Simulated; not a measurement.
# Sm12H4, a composed functional: a self-consistent calculation at fixed positions

Program: an electronic-structure code (development build), plane waves with its own PAW datasets. The cell is a known structure type with other elements put in, at an estimated volume. It was generated, and needn't be a real material.

## Input

Lengths are in Å, energies in eV and positions fractional. Keys for the starting density, mixing and convergence are left out.

```yaml
crystal:
  lattice:
    - [7.583274, 0.0, 0.0]
    - [0.0, 8.859898, 0.0]
    - [-2.043912, 0.0, 5.724171]
  atoms:
    - { symbol: Sm, position: [0.1952, 0.0574, 0.219] }
    - { symbol: Sm, position: [0.3048, 0.5574, 0.781] }
    - { symbol: Sm, position: [0.8048, 0.9426, 0.781] }
    - { symbol: Sm, position: [0.6952, 0.4426, 0.219] }
    - { symbol: Sm, position: [0.1726, 0.4191, 0.2221] }
    - { symbol: Sm, position: [0.3274, 0.9191, 0.7779] }
    - { symbol: Sm, position: [0.8274, 0.5809, 0.7779] }
    - { symbol: Sm, position: [0.6726, 0.0809, 0.2221] }
    - { symbol: H, position: [0.3185, 0.3142, 0.968] }
    - { symbol: H, position: [0.1815, 0.8142, 0.032] }
    - { symbol: H, position: [0.6815, 0.6858, 0.032] }
    - { symbol: H, position: [0.8185, 0.1858, 0.968] }
    - { symbol: Sm, position: [0.0356, 0.2478, 0.6621] }
    - { symbol: Sm, position: [0.4644, 0.7478, 0.3379] }
    - { symbol: Sm, position: [0.9644, 0.7522, 0.3379] }
    - { symbol: Sm, position: [0.5356, 0.2522, 0.6621] }
kpoints:
  mp_grid: { grid: [3, 2, 3], shift: [0.5, 0.5, 0.5] }
magnetization:
  spin_polarized: false
scf:
  occupations: { method: fermi_dirac }
  lower_state_search: "off"
hamiltonian:
  pseudopotentials: { kind: paw }
  xc: { exchange: { rpbe: 0.65, pbe: 0.35 }, correlation: pbe }
basis:
  ecutwfc: 420
```

## Result

- Free energy: -99026.3801 eV per cell, -6189.1488 eV per atom (its zero depends on the PAW datasets)
- Energy extrapolated to zero smearing: -99022.2670 eV per cell
- Valence electrons: 196
- k-points at the start of the run: 5
- Spin: not polarised

Electrons near each atom are the smooth valence density's integral over a sphere (radii in Å: Sm 1.40, H 0.66). The spheres may overlap, only waves up to 11 Å⁻¹ are summed, and the values aren't ionic charges.

| Atom | Electrons |
|---|---|
| Sm 1 | 13.82 |
| Sm 2 | 13.82 |
| Sm 3 | 13.82 |
| Sm 4 | 13.82 |
| Sm 5 | 13.82 |
| Sm 6 | 13.82 |
| Sm 7 | 13.82 |
| Sm 8 | 13.82 |
| H 9 | 0.61 |
| H 10 | 0.61 |
| H 11 | 0.61 |
| H 12 | 0.61 |
| Sm 13 | 13.78 |
| Sm 14 | 13.78 |
| Sm 15 | 13.78 |
| Sm 16 | 13.78 |

Long-wave Fourier components of the smooth valence density, as its integral over the cell times exp(-iG·r), in electrons:

| h k l | d, Å | Re | Im |
|---|---|---|---|
| 0 0 1 | 5.724 | -4.80 | 0.00 |
| 1 1 0 | 5.560 | -3.55 | 0.00 |
| 1 -1 0 | 5.560 | -3.55 | 0.00 |
| 0 1 1 | 4.808 | 1.94 | 0.00 |
| 0 1 -1 | 4.808 | -1.94 | 0.00 |
| 1 1 -1 | 4.642 | 4.84 | 0.00 |
| 1 -1 -1 | 4.642 | 4.84 | 0.00 |
| 0 2 0 | 4.430 | 10.7 | 0.00 |
| 1 2 0 | 3.764 | 7.47 | 0.00 |
| 1 -2 0 | 3.764 | -7.47 | 0.00 |
| 2 0 -1 | 3.626 | 12.5 | 0.00 |
| 2 0 0 | 3.571 | -19.7 | 0.00 |
| 1 1 1 | 3.551 | -4.52 | 0.00 |
| 1 -1 1 | 3.551 | -4.52 | 0.00 |

This state isn't known to be the ground state.
